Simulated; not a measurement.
# O2S2La2Cu2, PBE: a self-consistent calculation at fixed positions

Program: an electronic-structure code (development build), plane waves with its own PAW datasets. The cell is strained, with displaced atoms. It was generated, and needn't be a real material.

## Input

Lengths are in Å, energies in eV and positions fractional. Keys for the starting density, mixing and convergence are left out.

```yaml
crystal:
  lattice:
    - [3.949792, 0.032395, -0.089306]
    - [0.032395, 3.840485, -0.004186]
    - [-0.190342, -0.008921, 8.372075]
  atoms:
    - { symbol: O, position: [0.239041, 0.725266, 0.992687] }
    - { symbol: O, position: [0.757677, 0.251831, 0.010065] }
    - { symbol: S, position: [0.257281, 0.235494, 0.675586] }
    - { symbol: S, position: [0.780501, 0.732689, 0.346922] }
    - { symbol: La, position: [0.191433, 0.255663, 0.15515] }
    - { symbol: La, position: [0.769817, 0.726597, 0.857712] }
    - { symbol: Cu, position: [0.283835, 0.728642, 0.507238] }
    - { symbol: Cu, position: [0.786747, 0.205997, 0.508229] }
kpoints:
  mp_grid: { grid: [5, 5, 2], shift: [0.5, 0.0, 0.0] }
magnetization:
  spin_polarized: false
scf:
  occupations: { method: fermi_dirac }
  lower_state_search: "off"
hamiltonian:
  pseudopotentials: { kind: paw }
  xc: pbe
basis:
  ecutwfc: 420
```

## Result

- Free energy: -28699.8741 eV per cell, -3587.4843 eV per atom (its zero depends on the PAW datasets)
- Energy extrapolated to zero smearing: -28699.8741 eV per cell
- Valence electrons: 84
- k-points at the start of the run: 26
- Spin: not polarised

Electrons near each atom are the smooth valence density's integral over a sphere (radii in Å: O 0.95, S 1.32, La 1.40, Cu 1.40). The spheres may overlap, only waves up to 11 Å⁻¹ are summed, and the values aren't ionic charges.

| Atom | Electrons |
|---|---|
| O 1 | 5.78 |
| O 2 | 5.81 |
| S 3 | 5.50 |
| S 4 | 5.52 |
| La 5 | 8.49 |
| La 6 | 8.47 |
| Cu 7 | 18.73 |
| Cu 8 | 18.78 |

Long-wave Fourier components of the smooth valence density, as the integral over the cell of the density times exp(-iG·r), in electrons:

| h k l | d, Å | Re | Im |
|---|---|---|---|
| 0 0 1 | 8.366 | -19.1 | 1.63 |
| 0 0 2 | 4.183 | 35.7 | -2.51 |
| 1 0 0 | 3.946 | 4.32 | 0.21 |
| 0 1 0 | 3.840 | 0.26 | 0.35 |
| 1 0 -1 | 3.633 | 3.44 | 1.96 |
| 1 0 1 | 3.508 | -0.37 | -1.48 |
| 0 1 -1 | 3.492 | -0.49 | -0.82 |
| 0 1 1 | 3.488 | -6.48 | -0.36 |
| 1 0 -2 | 2.938 | 10.5 | 1.40 |
| 0 1 -2 | 2.831 | 13.5 | 2.65 |
| 0 1 2 | 2.826 | -10.7 | 0.44 |
| 1 0 2 | 2.808 | -9.41 | 0.64 |
| 0 0 3 | 2.788 | -21.5 | 3.70 |
| 1 1 0 | 2.775 | 25.1 | -0.90 |

This state isn't known to be the ground state.
